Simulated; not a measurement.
# Bi4Sm2Au2, PBE: a self-consistent calculation at fixed positions

Program: an electronic-structure code (development build), plane waves with its own PAW datasets. The cell is a slab in vacuum. It was generated, and needn't be a real material.

## Input

Lengths are in Å, energies in eV and positions fractional. Keys for the starting density, mixing and convergence are left out.

```yaml
crystal:
  lattice:
    - [4.512755, 0.0, 0.0]
    - [-0.07616, 9.606387, 0.0]
    - [0.0, 0.0, 12.692954]
  atoms:
    - { symbol: Bi, position: [0.226551, 0.832127, 0.273059] }
    - { symbol: Bi, position: [0.802623, 0.165029, 0.086682] }
    - { symbol: Sm, position: [0.746394, 0.766073, 0.099871] }
    - { symbol: Sm, position: [0.251852, 0.264425, 0.253986] }
    - { symbol: Bi, position: [0.290862, 0.514681, 0.086065] }
    - { symbol: Bi, position: [0.728002, 0.510439, 0.247806] }
    - { symbol: Au, position: [0.212638, 0.004685, 0.091807] }
    - { symbol: Au, position: [0.768858, 0.000229, 0.272377] }
kpoints:
  mp_grid: { grid: [4, 2, 1], shift: [0.0, 0.0, 0.0] }
magnetization:
  spin_polarized: false
scf:
  occupations: { method: fermi_dirac }
  lower_state_search: "off"
hamiltonian:
  pseudopotentials: { kind: paw }
  xc: pbe
basis:
  ecutwfc: 420
```

## Result

- Free energy: -92364.5949 eV per cell, -11545.5744 eV per atom (its zero depends on the PAW datasets)
- Energy extrapolated to zero smearing: -92363.7347 eV per cell
- Valence electrons: 130
- k-points at the start of the run: 6
- Spin: not polarised

Electrons near each atom are the smooth valence density's integral over a sphere (radii in Å: Bi 1.40, Sm 1.40, Au 1.40). The spheres may overlap, only waves up to 11 Å⁻¹ are summed, and the values aren't ionic charges.

| Atom | Electrons |
|---|---|
| Bi 1 | 12.93 |
| Bi 2 | 13.04 |
| Sm 3 | 13.75 |
| Sm 4 | 13.71 |
| Bi 5 | 12.93 |
| Bi 6 | 12.95 |
| Au 7 | 18.03 |
| Au 8 | 17.90 |

Long-wave Fourier components of the smooth valence density, as the integral over the cell of the density times exp(-iG·r), in electrons:

| h k l | d, Å | Re | Im |
|---|---|---|---|
| 0 0 1 | 12.693 | 47.7 | -96.1 |
| 0 1 0 | 9.606 | 22.5 | 1.77 |
| 0 1 1 | 7.660 | 7.68 | -15.6 |
| 0 1 -1 | 7.660 | 5.59 | 17.0 |
| 0 0 2 | 6.346 | -31.9 | -42.4 |
| 0 1 2 | 5.295 | -2.79 | -2.97 |
| 0 1 -2 | 5.295 | -4.94 | 5.63 |
| 0 2 0 | 4.803 | 18.8 | -0.17 |
| 1 0 0 | 4.513 | 5.74 | 0.11 |
| 0 2 1 | 4.492 | 12.1 | -23.4 |
| 0 2 -1 | 4.492 | 2.41 | 2.90 |
| 1 0 1 | 4.252 | 5.06 | -7.33 |
| 1 0 -1 | 4.252 | 0.57 | 0.28 |
| 0 0 3 | 4.231 | 3.55 | -1.50 |

This state isn't known to be the ground state. Spin polarisation was switched off, and a magnetic state may lie much lower.
